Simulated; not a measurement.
# Cs3Se2O8H, RPBE: a self-consistent calculation at fixed positions

Program: an electronic-structure code (development build), plane waves with its own PAW datasets. The cell is a slab in vacuum. It was generated, and needn't be a real material.

## Input

Lengths are in Å, energies in eV and positions fractional. Keys for the starting density, mixing and convergence are left out.

```yaml
crystal:
  lattice:
    - [6.331534, 0.0, 0.0]
    - [2.64679, -8.094431, 0.0]
    - [0.0, 0.0, 21.32587993]
  atoms:
    - { symbol: Cs, position: [0.03357, 0.02116, 0.39857675] }
    - { symbol: Cs, position: [0.331637, 0.434721, 0.44878348] }
    - { symbol: Cs, position: [0.17679, 0.733323, 0.60142325] }
    - { symbol: Se, position: [0.639784, 0.839641, 0.50657369] }
    - { symbol: Se, position: [0.84176, 0.331806, 0.54429198] }
    - { symbol: O, position: [0.862825, 0.357045, 0.46393763] }
    - { symbol: O, position: [0.885068, 0.753646, 0.47647564] }
    - { symbol: O, position: [0.642983, 0.814777, 0.58470419] }
    - { symbol: O, position: [0.599375, 0.426943, 0.5730294] }
    - { symbol: O, position: [0.594182, 0.043882, 0.4962168] }
    - { symbol: O, position: [0.901513, 0.121273, 0.55320619] }
    - { symbol: O, position: [0.452621, 0.791038, 0.47105789] }
    - { symbol: O, position: [0.044367, 0.375779, 0.57434047] }
    - { symbol: H, position: [0.748111, 0.089788, 0.52283977] }
kpoints:
  mp_grid: { grid: [3, 3, 1], shift: [0.0, 0.0, 0.0] }
magnetization:
  spin_polarized: false
scf:
  occupations: { method: fermi_dirac }
  lower_state_search: "off"
hamiltonian:
  pseudopotentials: { kind: paw }
  xc: rpbe
efield:
  axis: 3
  dipole_correction: true
  amplitude: 0.165
basis:
  ecutwfc: 420
```

## Result

- Free energy: -32557.1458 eV per cell, -2325.5104 eV per atom (its zero depends on the PAW datasets)
- Energy extrapolated to zero smearing: -32557.1453 eV per cell
- Valence electrons: 108
- k-points at the start of the run: 5
- Spin: not polarised

Electrons near each atom are the smooth valence density's integral over a sphere (radii in Å: Cs 1.40, Se 1.40, O 0.95, H 0.66). The spheres may overlap, only waves up to 11 Å⁻¹ are summed, and the values aren't ionic charges.

| Atom | Electrons |
|---|---|
| Cs 1 | 6.68 |
| Cs 2 | 6.69 |
| Cs 3 | 6.69 |
| Se 4 | 18.45 |
| Se 5 | 18.12 |
| O 6 | 5.68 |
| O 7 | 5.80 |
| O 8 | 5.70 |
| O 9 | 5.78 |
| O 10 | 5.82 |
| O 11 | 5.76 |
| O 12 | 5.89 |
| O 13 | 5.84 |
| H 14 | 0.72 |

Long-wave Fourier components of the smooth valence density, as its integral over the cell times exp(-iG·r), in electrons:

| h k l | d, Å | Re | Im |
|---|---|---|---|
| 0 0 1 | 21.326 | -99.6 | 9.45 |
| 0 0 2 | 10.663 | 77.7 | -16.5 |
| 0 1 0 | 8.094 | 1.75 | 2.54 |
| 0 1 1 | 7.568 | -1.79 | -7.41 |
| 0 1 -1 | 7.568 | -1.42 | 3.27 |
| 0 0 3 | 7.109 | -49.9 | 19.4 |
| 0 1 2 | 6.447 | 0.06 | 9.46 |
| 0 1 -2 | 6.447 | 3.17 | -6.96 |
| 1 0 0 | 6.018 | 4.51 | 29.6 |
| 1 0 1 | 5.792 | -8.25 | -29.3 |
| 1 0 -1 | 5.792 | 3.06 | -30.0 |
| 1 1 0 | 5.763 | -0.36 | -14.4 |
| 1 1 1 | 5.563 | 5.62 | 13.9 |
| 1 1 -1 | 5.563 | -0.61 | 13.4 |

This state isn't known to be the ground state.
